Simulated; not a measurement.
# LaS2Rb, HSE06: a self-consistent calculation at fixed positions

Program: an electronic-structure code (development build), plane waves with its own PAW datasets. The cell is a known structure type with other elements put in, at an estimated volume. It was generated, and needn't be a real material.

## Input

Lengths are in Å, energies in eV and positions fractional. Keys for the starting density, mixing and convergence are left out.

```yaml
crystal:
  lattice:
    - [4.293853, 0.0, 0.0]
    - [-2.146926, 3.718593, 0.0]
    - [-2.146926, 1.239531, 7.764061]
  atoms:
    - { symbol: La, position: [0.5, 0.5, 0.5] }
    - { symbol: S, position: [0.2329, 0.7671, 0.6987] }
    - { symbol: S, position: [0.7671, 0.2329, 0.3013] }
    - { symbol: Rb, position: [0.0, 0.0, 0.0] }
kpoints:
  mp_grid: { grid: [3, 3, 2], shift: [0, 0, 0] }
magnetization:
  spin_polarized: false
scf:
  occupations: { method: fermi_dirac }
hamiltonian:
  pseudopotentials: { kind: paw }
  xc: hse06
basis:
  ecutwfc: 420
```

## Result

The hybrid ran on the mesh above. Its free energy and density were then corrected to a 5×5×3 mesh, by adding the change that a PBE run showed between the two meshes.

- Free energy: -11337.6924 eV per cell, -2834.4231 eV per atom (its zero depends on the PAW datasets)
- Valence electrons: 32
- k-points at the start of the run: 8
- Spin: not polarised

Electrons near each atom are the smooth valence density's integral over a sphere (radii in Å: La 1.40, S 1.32, Rb 1.40). The spheres may overlap, only waves up to 11 Å⁻¹ are summed, and the values aren't ionic charges.

| Atom | Electrons |
|---|---|
| La 1 | 8.09 |
| S 2 | 5.37 |
| S 3 | 5.37 |
| Rb 4 | 7.47 |

Long-wave Fourier components of the smooth valence density, as its integral over the cell times exp(-iG·r), in electrons:

| h k l | d, Å | Re | Im |
|---|---|---|---|
| 0 0 1 | 7.764 | -4.84 | 0.00 |
| 0 0 2 | 3.882 | 4.93 | 0.00 |
| 1 0 0 | 3.672 | 0.75 | 0.00 |
| 0 1 0 | 3.672 | 0.75 | 0.00 |
| 1 -1 -1 | 3.672 | 0.75 | 0.00 |
| 1 0 -1 | 3.542 | 3.30 | 0.00 |
| 1 -1 0 | 3.542 | 3.30 | 0.00 |
| 0 1 1 | 3.542 | 3.30 | 0.00 |
| 1 0 1 | 3.134 | 14.0 | 0.00 |
| 0 1 -1 | 3.134 | 14.0 | 0.00 |
| 1 -1 -2 | 3.134 | 14.0 | 0.00 |
| 1 0 -2 | 2.906 | 2.84 | 0.00 |
| 1 -1 1 | 2.906 | 2.84 | 0.00 |
| 0 1 2 | 2.906 | 2.84 | 0.00 |

This state isn't known to be the ground state.
